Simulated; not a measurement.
# Ba2MnTeO6, r2SCAN: a self-consistent calculation at fixed positions

Program: an electronic-structure code (development build), plane waves with its own PAW datasets. The cell is strained, with displaced atoms. It was generated, and needn't be a real material.

## Input

Lengths are in Å, energies in eV and positions fractional. Keys for the starting density, mixing and convergence are left out.

```yaml
crystal:
  lattice:
    - [0.20452, 4.09266, 4.240326]
    - [4.117312, 0.124154, 4.320692]
    - [4.162926, 4.218641, 0.07854]
  atoms:
    - { symbol: Ba, position: [0.25665, 0.239299, 0.249284] }
    - { symbol: Ba, position: [0.766655, 0.744519, 0.753963] }
    - { symbol: Mn, position: [0.995594, 0.000849, 0.012915] }
    - { symbol: Te, position: [0.503204, 0.497246, 0.513366] }
    - { symbol: O, position: [0.743246, 0.267132, 0.262631] }
    - { symbol: O, position: [0.256569, 0.73582, 0.273071] }
    - { symbol: O, position: [0.260724, 0.724091, 0.744357] }
    - { symbol: O, position: [0.748958, 0.274047, 0.719456] }
    - { symbol: O, position: [0.267312, 0.266471, 0.737387] }
    - { symbol: O, position: [0.727097, 0.734841, 0.268678] }
kpoints:
  mp_grid: { grid: [4, 4, 4], shift: [0.0, 0.5, 0.0] }
magnetization:
  spin_polarized: false
scf:
  occupations: { method: fermi_dirac }
  lower_state_search: "off"
hamiltonian:
  pseudopotentials: { kind: paw }
  xc: r2scan
basis:
  ecutwfc: 500
```

## Result

- Free energy: -26242.4192 eV per cell, -2624.2419 eV per atom (its zero depends on the PAW datasets)
- Energy extrapolated to zero smearing: -26242.3002 eV per cell
- Valence electrons: 87
- k-points at the start of the run: 32
- Spin: not polarised

Electrons near each atom are the smooth valence density's integral over a sphere (radii in Å: Ba 1.40, Mn 1.40, Te 1.40, O 0.95). The spheres may overlap, only waves up to 11 Å⁻¹ are summed, and the values aren't ionic charges.

| Atom | Electrons |
|---|---|
| Ba 1 | 7.38 |
| Ba 2 | 7.38 |
| Mn 3 | 14.17 |
| Te 4 | 15.37 |
| O 5 | 5.76 |
| O 6 | 5.73 |
| O 7 | 5.82 |
| O 8 | 5.81 |
| O 9 | 5.73 |
| O 10 | 5.75 |

Long-wave Fourier components of the smooth valence density, as the integral over the cell of the density times exp(-iG·r), in electrons:

| h k l | d, Å | Re | Im |
|---|---|---|---|
| 1 1 1 | 4.918 | -4.13 | 0.34 |
| 0 0 1 | 4.797 | -2.96 | -0.05 |
| 0 1 0 | 4.717 | -3.23 | -0.25 |
| 1 0 0 | 4.597 | -1.36 | 0.53 |
| 1 1 0 | 4.239 | 23.2 | 0.00 |
| 1 0 1 | 4.088 | 23.1 | -1.36 |
| 0 1 1 | 4.030 | 23.1 | -2.58 |
| 1 2 1 | 2.978 | 17.5 | -1.78 |
| 1 1 2 | 2.962 | 17.1 | -3.23 |
| 0 1 -1 | 2.946 | 17.2 | 2.88 |
| 2 1 1 | 2.939 | 16.9 | -1.87 |
| 1 0 -1 | 2.866 | 16.3 | 0.52 |
| 1 -1 0 | 2.785 | 15.9 | -0.30 |
| 2 2 1 | 2.577 | 3.24 | 0.37 |

This state isn't known to be the ground state. Spin polarisation was switched off, and a magnetic state may lie much lower.
